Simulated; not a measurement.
# HfO6MoBa2, r2SCAN: a self-consistent calculation at fixed positions

Program: an electronic-structure code (development build), plane waves with its own PAW datasets. The cell is a known structure type with other elements put in, then strained and with its atoms displaced. It was generated, and needn't be a real material.

## Input

Lengths are in Å, energies in eV and positions fractional. Keys for the starting density, mixing and convergence are left out.

```yaml
crystal:
  lattice:
    - [0.025141, 6.194172, -0.174559]
    - [5.891339, 0.025141, -0.031086]
    - [2.980298, 3.233523, -4.304215]
  atoms:
    - { symbol: Hf, position: [0.482561, 0.494768, 0.964321] }
    - { symbol: O, position: [0.209937, 0.19652, 0.584694] }
    - { symbol: O, position: [0.761054, 0.776591, 0.454684] }
    - { symbol: Mo, position: [0.004563, 0.004787, 0.984406] }
    - { symbol: Ba, position: [0.750941, 0.22369, 0.50133] }
    - { symbol: Ba, position: [0.207938, 0.757537, 0.49964] }
    - { symbol: O, position: [0.233578, 0.228899, 0.986345] }
    - { symbol: O, position: [0.227762, 0.787074, 0.995978] }
    - { symbol: O, position: [0.813634, 0.765301, 0.981323] }
    - { symbol: O, position: [0.776535, 0.256671, 0.988033] }
kpoints:
  mp_grid: { grid: [4, 4, 4], shift: [0.5, 0.0, 0.0] }
magnetization:
  spin_polarized: false
scf:
  occupations: { method: fermi_dirac, width: 0.0103 }
  lower_state_search: "off"
hamiltonian:
  pseudopotentials: { kind: paw }
  xc: r2scan
basis:
  ecutwfc: 500
```

## Result

- Free energy: -36051.5491 eV per cell, -3605.1549 eV per atom (its zero depends on the PAW datasets)
- Energy extrapolated to zero smearing: -36051.5482 eV per cell
- Valence electrons: 96
- k-points at the start of the run: 32
- Spin: not polarised

Electrons near each atom are the smooth valence density's integral over a sphere (radii in Å: Hf 1.40, O 0.95, Mo 1.40, Ba 1.40). The spheres may overlap, only waves up to 11 Å⁻¹ are summed, and the values aren't ionic charges.

| Atom | Electrons |
|---|---|
| Hf 1 | 23.87 |
| O 2 | 5.90 |
| O 3 | 5.75 |
| Mo 4 | 14.37 |
| Ba 5 | 7.35 |
| Ba 6 | 7.37 |
| O 7 | 5.77 |
| O 8 | 5.76 |
| O 9 | 5.74 |
| O 10 | 5.69 |

Long-wave Fourier components of the smooth valence density, as its integral over the cell times exp(-iG·r), in electrons:

| h k l | d, Å | Re | Im |
|---|---|---|---|
| 1 0 1 | 5.122 | -4.95 | -6.82 |
| 1 0 0 | 4.848 | -3.05 | -2.61 |
| 0 1 1 | 4.845 | -7.46 | -4.95 |
| 0 1 0 | 4.799 | -4.66 | -0.78 |
| 1 1 1 | 4.283 | 29.5 | 5.52 |
| 1 -1 0 | 4.249 | 30.4 | -2.13 |
| 0 0 1 | 4.196 | 30.4 | 8.38 |
| 2 0 1 | 3.093 | 22.6 | 11.6 |
| 1 1 2 | 3.071 | 21.3 | 11.8 |
| 1 -1 1 | 3.035 | 23.3 | 5.23 |
| 0 2 1 | 2.946 | 21.8 | 7.10 |
| 1 -1 -1 | 2.939 | 22.1 | -6.91 |
| 1 1 0 | 2.929 | 23.1 | 1.51 |
| 2 1 2 | 2.655 | -5.99 | -9.04 |

This state isn't known to be the ground state.
